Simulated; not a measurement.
# Tl2Rb2, a composed functional: a self-consistent calculation at fixed positions

Program: an electronic-structure code (development build), plane waves with its own PAW datasets. The cell is a known structure type with other elements put in, at an estimated volume. It was generated, and needn't be a real material.

## Input

Lengths are in Å, energies in eV and positions fractional. Keys for the starting density, mixing and convergence are left out.

```yaml
crystal:
  lattice:
    - [4.584891, 0.0, 0.0]
    - [2.292445, -6.464075, 0.0]
    - [0.0, 0.0, -5.254313]
  atoms:
    - { symbol: Tl, position: [0.392, 0.216, 0.75] }
    - { symbol: Tl, position: [0.608, 0.784, 0.25] }
    - { symbol: Rb, position: [0.1333, 0.7334, 0.75] }
    - { symbol: Rb, position: [0.8667, 0.2666, 0.25] }
kpoints:
  mp_grid: { grid: [4, 3, 4], shift: [0.5, 0.0, 0.5] }
magnetization:
  spin_polarized: false
scf:
  occupations: { method: gaussian, width: 0.0234 }
  lower_state_search: "off"
hamiltonian:
  pseudopotentials: { kind: paw }
  xc: { exchange: { b88: 0.39, slater: 0.61 }, correlation: pbesol }
basis:
  ecutwfc: 420
```

## Result

- Free energy: -28862.7634 eV per cell, -7215.6908 eV per atom (its zero depends on the PAW datasets)
- Energy extrapolated to zero smearing: -28862.7625 eV per cell
- Valence electrons: 44
- k-points at the start of the run: 12
- Spin: not polarised

Electrons near each atom are the smooth valence density's integral over a sphere (radii in Å: Tl 1.40, Rb 1.40). The spheres may overlap, only waves up to 11 Å⁻¹ are summed, and the values aren't ionic charges.

| Atom | Electrons |
|---|---|
| Tl 1 | 11.24 |
| Tl 2 | 11.24 |
| Rb 3 | 7.48 |
| Rb 4 | 7.48 |

Long-wave Fourier components of the smooth valence density, as its integral over the cell times exp(-iG·r), in electrons:

| h k l | d, Å | Re | Im |
|---|---|---|---|
| 0 1 0 | 6.464 | 3.19 | 0.00 |
| 1 0 0 | 4.321 | -6.66 | 0.00 |
| 1 1 0 | 4.321 | -6.66 | 0.00 |
| 0 1 1 | 4.077 | 6.35 | 0.00 |
| 0 1 -1 | 4.077 | -6.35 | 0.00 |
| 1 0 1 | 3.337 | 16.6 | 0.00 |
| 1 0 -1 | 3.337 | -16.6 | 0.00 |
| 1 1 1 | 3.337 | -16.6 | 0.00 |
| 1 1 -1 | 3.337 | 16.6 | 0.00 |
| 0 2 0 | 3.232 | -22.3 | 0.00 |
| 1 2 0 | 3.140 | -0.67 | 0.00 |
| 1 -1 0 | 3.140 | -0.66 | 0.00 |
| 0 2 1 | 2.753 | 6.55 | 0.00 |
| 0 2 -1 | 2.753 | -6.55 | 0.00 |

This state isn't known to be the ground state.
